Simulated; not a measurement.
# PbTiO3, r2SCANh: a self-consistent calculation at fixed positions

Program: an electronic-structure code (development build), plane waves with its own PAW datasets. The cell is strained, with displaced atoms. It was generated, and needn't be a real material.

## Input

Lengths are in Å, energies in eV and positions fractional. Keys for the starting density, mixing and convergence are left out.

```yaml
crystal:
  lattice:
    - [3.930345, -0.033962, -0.017704]
    - [-0.033962, 3.91899, -0.069274]
    - [-0.017704, -0.069274, 3.832222]
  atoms:
    - { symbol: Pb, position: [0.964751, 0.984678, 0.007933] }
    - { symbol: Ti, position: [0.517531, 0.521132, 0.483744], spin: 1.0 }
    - { symbol: O, position: [0.020179, 0.494968, 0.497874] }
    - { symbol: O, position: [0.514403, 0.974321, 0.48599] }
    - { symbol: O, position: [0.504942, 0.516398, 0.013313] }
kpoints:
  mp_grid: { grid: [3, 3, 3], shift: [0, 0, 0] }
magnetization:
  spin_polarized: true
scf:
  occupations: { method: fermi_dirac }
hamiltonian:
  pseudopotentials: { kind: paw }
  xc: r2scanh
basis:
  ecutwfc: 500
```

## Result

The hybrid ran on the mesh above. Its free energy and density were then corrected to a 5×5×5 mesh, by adding the change that an r2SCAN run showed between the two meshes.

- Free energy: -16133.2310 eV per cell, -3226.6462 eV per atom (its zero depends on the PAW datasets)
- Valence electrons: 44
- k-points at the start of the run: 14
- Spin: collinear, with every site's spin moment under 0.01 μB

Electrons near each atom are the smooth valence density's integral over a sphere (radii in Å: Pb 1.40, Ti 1.40, O 0.95). The spheres may overlap, only waves up to 11 Å⁻¹ are summed, and the values aren't ionic charges.

| Atom | Electrons |
|---|---|
| Pb 1 | 11.81 |
| Ti 2 | 12.36 |
| O 3 | 5.76 |
| O 4 | 5.81 |
| O 5 | 5.82 |

Long-wave Fourier components of the smooth valence density, as the integral over the cell of the density times exp(-iG·r), in electrons:

| h k l | d, Å | Re | Im |
|---|---|---|---|
| 1 0 0 | 3.930 | -4.51 | 2.92 |
| 0 1 0 | 3.917 | -4.37 | 3.23 |
| 0 0 1 | 3.830 | -4.31 | -2.26 |
| 1 -1 0 | 2.799 | 9.48 | 3.12 |
| 0 1 -1 | 2.789 | 9.04 | -0.79 |
| 1 0 -1 | 2.756 | 8.75 | -0.01 |
| 1 1 0 | 2.750 | 8.62 | -0.01 |
| 1 0 1 | 2.730 | 9.04 | 2.06 |
| 0 1 1 | 2.691 | 9.13 | 0.03 |
| 1 -1 1 | 2.280 | 10.6 | -1.49 |
| 1 1 -1 | 2.268 | 10.5 | 3.16 |
| 1 -1 -1 | 2.240 | 10.0 | 0.08 |
| 1 1 1 | 2.201 | 9.85 | 1.60 |
| 2 0 0 | 1.965 | 17.2 | -0.72 |

This state isn't known to be the ground state. A hybrid can settle in a wrong state on a partly filled d or f shell, so these values are doubtful.
